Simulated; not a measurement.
# Zn8S7, r2SCAN: a self-consistent calculation at fixed positions

Program: an electronic-structure code (development build), plane waves with its own PAW datasets. The cell is a crystal's, with a point defect. It was generated, and needn't be a real material.

## Input

Lengths are in Å, energies in eV and positions fractional. Keys for the starting density, mixing and convergence are left out.

```yaml
crystal:
  lattice:
    - [0.0, 5.39596875, 5.39596875]
    - [5.39596875, 0.0, 5.39596875]
    - [5.39596875, 5.39596875, 0.0]
  atoms:
    - { symbol: Zn, position: [0.0, 0.0, 0.0] }
    - { symbol: Zn, position: [0.0, 0.0, 0.5] }
    - { symbol: Zn, position: [0.0, 0.5, 0.0] }
    - { symbol: Zn, position: [0.020015097, 0.493328301, 0.493328301], spin: 0.25 }
    - { symbol: Zn, position: [0.5, 0.0, 0.0] }
    - { symbol: Zn, position: [0.493328301, 0.020015097, 0.493328301], spin: 0.25 }
    - { symbol: Zn, position: [0.493328301, 0.493328301, 0.020015097], spin: 0.25 }
    - { symbol: Zn, position: [0.493328301, 0.493328301, 0.493328301], spin: 0.25 }
    - { symbol: S, position: [0.125, 0.125, 0.125] }
    - { symbol: S, position: [0.125, 0.125, 0.625] }
    - { symbol: S, position: [0.125, 0.625, 0.125] }
    - { symbol: S, position: [0.125, 0.625, 0.625] }
    - { symbol: S, position: [0.625, 0.125, 0.125] }
    - { symbol: S, position: [0.625, 0.125, 0.625] }
    - { symbol: S, position: [0.625, 0.625, 0.125] }
kpoints:
  mp_grid: { grid: [3, 3, 3], shift: [0.0, 0.0, 0.0] }
magnetization:
  spin_polarized: true
scf:
  occupations: { method: gaussian, width: 0.0282 }
hamiltonian:
  pseudopotentials: { kind: paw }
  xc: r2scan
basis:
  ecutwfc: 500
total_charge: 1
```

## Result

- Free energy: -32963.7275 eV per cell, -2197.5818 eV per atom (its zero depends on the PAW datasets)
- Energy extrapolated to zero smearing: -32963.7266 eV per cell
- Valence electrons: 137
- k-points at the start of the run: 4
- Spin: collinear, with every site's spin moment under 0.01 μB

Electrons near each atom are the smooth valence density's integral over a sphere (radii in Å: Zn 1.40, S 1.32). The spheres may overlap, only waves up to 11 Å⁻¹ are summed, and the values aren't ionic charges.

| Atom | Electrons |
|---|---|
| Zn 1 | 11.43 |
| Zn 2 | 11.43 |
| Zn 3 | 11.43 |
| Zn 4 | 11.31 |
| Zn 5 | 11.43 |
| Zn 6 | 11.31 |
| Zn 7 | 11.31 |
| Zn 8 | 11.31 |
| S 9 | 5.45 |
| S 10 | 5.46 |
| S 11 | 5.46 |
| S 12 | 5.46 |
| S 13 | 5.46 |
| S 14 | 5.46 |
| S 15 | 5.46 |

Long-wave Fourier components of the smooth valence density, as its integral over the cell times exp(-iG·r), in electrons:

| h k l | d, Å | Re | Im |
|---|---|---|---|
| 0 0 1 | 6.231 | 3.57 | -6.30 |
| 0 1 0 | 6.231 | 3.57 | -6.30 |
| 1 0 0 | 6.231 | 3.57 | -6.30 |
| 1 1 1 | 6.231 | -3.57 | -6.30 |
| 0 1 1 | 5.396 | 0.00 | 8.18 |
| 1 0 1 | 5.396 | 0.00 | 8.18 |
| 1 1 0 | 5.396 | 0.00 | 8.18 |
| 0 1 -1 | 3.816 | -3.43 | 0.00 |
| 1 0 -1 | 3.816 | -3.43 | 0.00 |
| 1 1 2 | 3.816 | 3.43 | 0.00 |
| 1 2 1 | 3.816 | 3.43 | 0.00 |
| 1 -1 0 | 3.816 | -3.43 | 0.00 |
| 2 1 1 | 3.816 | 3.43 | 0.00 |
| 1 1 -1 | 3.254 | 1.80 | -2.87 |

This state isn't known to be the ground state.
